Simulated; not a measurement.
# Cl2Cr, LDA: a self-consistent calculation at fixed positions

Program: an electronic-structure code (development build), plane waves with its own PAW datasets. The cell is a known structure type with other elements put in, at an estimated volume. It was generated, and needn't be a real material.

## Input

Lengths are in Å, energies in eV and positions fractional. Keys for the starting density, mixing and convergence are left out.

```yaml
crystal:
  lattice:
    - [0.0, 2.68411006, 2.68411006]
    - [2.68411006, 0.0, 2.68411006]
    - [2.68411006, 2.68411006, 0.0]
  atoms:
    - { symbol: Cl, position: [0.25, 0.25, 0.25] }
    - { symbol: Cl, position: [0.75, 0.75, 0.75] }
    - { symbol: Cr, position: [0.0, 0.0, 0.0] }
kpoints:
  mp_grid: { grid: [6, 6, 6], shift: [0.0, 0.0, 0.0] }
magnetization:
  spin_polarized: false
scf:
  occupations: { method: fermi_dirac }
  lower_state_search: "off"
hamiltonian:
  pseudopotentials: { kind: paw }
  xc: lda
basis:
  ecutwfc: 420
```

## Result

- Free energy: -5411.1669 eV per cell, -1803.7223 eV per atom (its zero depends on the PAW datasets)
- Energy extrapolated to zero smearing: -5411.1567 eV per cell
- Valence electrons: 28
- k-points at the start of the run: 16
- Spin: not polarised

Electrons near each atom are the smooth valence density's integral over a sphere (radii in Å: Cl 1.28, Cr 1.40). The spheres may overlap, only waves up to 11 Å⁻¹ are summed, and the values aren't ionic charges.

| Atom | Electrons |
|---|---|
| Cl 1 | 6.57 |
| Cl 2 | 6.57 |
| Cr 3 | 14.17 |

Long-wave Fourier components of the smooth valence density, as the integral over the cell of the density times exp(-iG·r), in electrons:

| h k l | d, Å | Re | Im |
|---|---|---|---|
| 0 0 1 | 3.099 | 9.65 | 0.00 |
| 0 1 0 | 3.099 | 9.65 | 0.00 |
| 1 0 0 | 3.099 | 9.65 | 0.00 |
| 1 1 1 | 3.099 | 9.65 | 0.00 |
| 0 1 1 | 2.684 | 2.90 | 0.00 |
| 1 0 1 | 2.684 | 2.90 | 0.00 |
| 1 1 0 | 2.684 | 2.90 | 0.00 |
| 0 1 -1 | 1.898 | 8.57 | 0.00 |
| 1 0 -1 | 1.898 | 8.57 | 0.00 |
| 1 1 2 | 1.898 | 8.57 | 0.00 |
| 1 2 1 | 1.898 | 8.57 | 0.00 |
| 1 -1 0 | 1.898 | 8.57 | 0.00 |
| 2 1 1 | 1.898 | 8.57 | 0.00 |
| 0 1 2 | 1.619 | 4.99 | 0.00 |

This state isn't known to be the ground state. Spin polarisation was switched off, and a magnetic state may lie much lower.
